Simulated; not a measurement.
# SSb2Ho3Mn3, r2SCAN: a self-consistent calculation at fixed positions

Program: an electronic-structure code (development build), plane waves with its own PAW datasets. The cell is a crystal's, with a point defect. It was generated, and needn't be a real material.

## Input

Lengths are in Å, energies in eV and positions fractional. Keys for the starting density, mixing and convergence are left out.

```yaml
crystal:
  lattice:
    - [3.833579, 6.228932, -0.075003]
    - [-3.770265, 6.192378, 0.015894]
    - [-0.055377, -0.020791, 4.465565]
  atoms:
    - { symbol: S, position: [0.248022, 0.732589, 0.975417] }
    - { symbol: Sb, position: [0.714891, 0.985485, 0.933939] }
    - { symbol: Sb, position: [0.038804, 0.206982, 0.940514] }
    - { symbol: Ho, position: [0.575673, 0.3911, 0.439228] }
    - { symbol: Ho, position: [0.400699, 0.038397, 0.495562] }
    - { symbol: Ho, position: [0.987412, 0.574051, 0.508587] }
    - { symbol: Mn, position: [0.953951, 0.990962, 0.499973] }
    - { symbol: Mn, position: [0.326948, 0.321818, 0.001591] }
    - { symbol: Mn, position: [0.658466, 0.677406, 0.987008] }
kpoints:
  mp_grid: { grid: [3, 3, 4], shift: [0.5, 0.5, 0.0] }
magnetization:
  spin_polarized: false
scf:
  occupations: { method: fermi_dirac, width: 0.0259 }
  lower_state_search: standard
hamiltonian:
  pseudopotentials: { kind: paw }
  xc: r2scan
total_charge: -2
basis:
  ecutwfc: 500
```

## Result

- Free energy: -59572.1296 eV per cell, -6619.1255 eV per atom (its zero depends on the PAW datasets)
- Energy extrapolated to zero smearing: -59572.0517 eV per cell
- Valence electrons: 146
- k-points at the start of the run: 19
- Spin: not polarised

Electrons near each atom are the smooth valence density's integral over a sphere (radii in Å: S 1.32, Sb 1.40, Ho 1.40, Mn 1.40). The spheres may overlap, only waves up to 11 Å⁻¹ are summed, and the values aren't ionic charges.

| Atom | Electrons |
|---|---|
| S 1 | 5.23 |
| Sb 2 | 13.40 |
| Sb 3 | 13.27 |
| Ho 4 | 18.99 |
| Ho 5 | 19.07 |
| Ho 6 | 18.99 |
| Mn 7 | 14.39 |
| Mn 8 | 14.55 |
| Mn 9 | 14.40 |

Long-wave Fourier components of the smooth valence density, as its integral over the cell times exp(-iG·r), in electrons:

| h k l | d, Å | Re | Im |
|---|---|---|---|
| 1 0 0 | 6.512 | -3.95 | 7.07 |
| 0 1 0 | 6.456 | 4.68 | -13.7 |
| 1 1 0 | 6.210 | -17.4 | 7.84 |
| 0 0 1 | 4.464 | -11.1 | 4.62 |
| 1 -1 0 | 3.801 | 18.3 | -10.5 |
| 1 0 -1 | 3.727 | -4.53 | -7.95 |
| 0 1 1 | 3.699 | -2.77 | 8.20 |
| 2 1 0 | 3.651 | 0.91 | 11.9 |
| 0 1 -1 | 3.645 | 1.89 | -7.90 |
| 1 1 -1 | 3.641 | -9.99 | -0.72 |
| 1 0 1 | 3.639 | -6.97 | 9.23 |
| 1 2 0 | 3.621 | 4.60 | -9.93 |
| 1 1 1 | 3.609 | -7.26 | -14.7 |
| 2 0 0 | 3.256 | 22.1 | 0.77 |

This state isn't known to be the ground state.
